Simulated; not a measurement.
# Ge, r2SCAN: a self-consistent calculation at fixed positions

Program: an electronic-structure code (development build), plane waves with its own PAW datasets. The system is an isolated atom, molecule or cluster in a periodic box.

## Input

Lengths are in Å, energies in eV and positions fractional. Keys for the starting density, mixing and convergence are left out.

```yaml
crystal:
  lattice:
    - [10.463474, 0.0, 0.0]
    - [0.0, 10.023029, 0.0]
    - [0.0, 0.0, 9.923921]
  atoms:
    - { symbol: Ge, position: [0.062019, 0.17388, 0.367183] }
kpoints:
  mp_grid: { grid: [1, 1, 1], shift: [0.0, 0.0, 0.0] }
magnetization:
  spin_polarized: false
scf:
  occupations: { method: fermi_dirac }
  lower_state_search: "off"
hamiltonian:
  pseudopotentials: { kind: paw }
  xc: r2scan
basis:
  ecutwfc: 500
```

## Result

- Free energy: -4298.1812 eV per cell, -4298.1812 eV per atom (its zero depends on the PAW datasets)
- Energy extrapolated to zero smearing: -4297.9902 eV per cell
- Valence electrons: 14
- k-points at the start of the run: 1
- Spin: not polarised

Electrons near each atom are the smooth valence density's integral over a sphere (radii in Å: Ge 1.40). The spheres may overlap, only waves up to 11 Å⁻¹ are summed, and the values aren't ionic charges.

| Atom | Electrons |
|---|---|
| Ge 1 | 12.32 |

Long-wave Fourier components of the smooth valence density, as its integral over the cell times exp(-iG·r), in electrons:

| h k l | d, Å | Re | Im |
|---|---|---|---|
| 1 0 0 | 10.463 | 12.4 | -5.09 |
| 0 1 0 | 10.023 | 6.15 | -11.9 |
| 0 0 1 | 9.924 | -8.96 | -9.89 |
| 1 1 0 | 7.238 | 1.14 | -12.8 |
| 1 -1 0 | 7.238 | 9.79 | 8.30 |
| 1 0 1 | 7.200 | -11.6 | -5.52 |
| 1 0 -1 | 7.200 | -4.36 | 12.1 |
| 0 1 1 | 7.052 | -12.4 | 3.26 |
| 0 1 -1 | 7.052 | 4.46 | 12.0 |
| 1 1 1 | 5.848 | -9.82 | 7.43 |
| 1 1 -1 | 5.848 | 8.36 | 9.05 |
| 1 -1 1 | 5.848 | -0.41 | -12.3 |
| 1 -1 -1 | 5.848 | -12.2 | 1.62 |
| 2 0 0 | 5.232 | 8.52 | -8.42 |

This state isn't known to be the ground state.
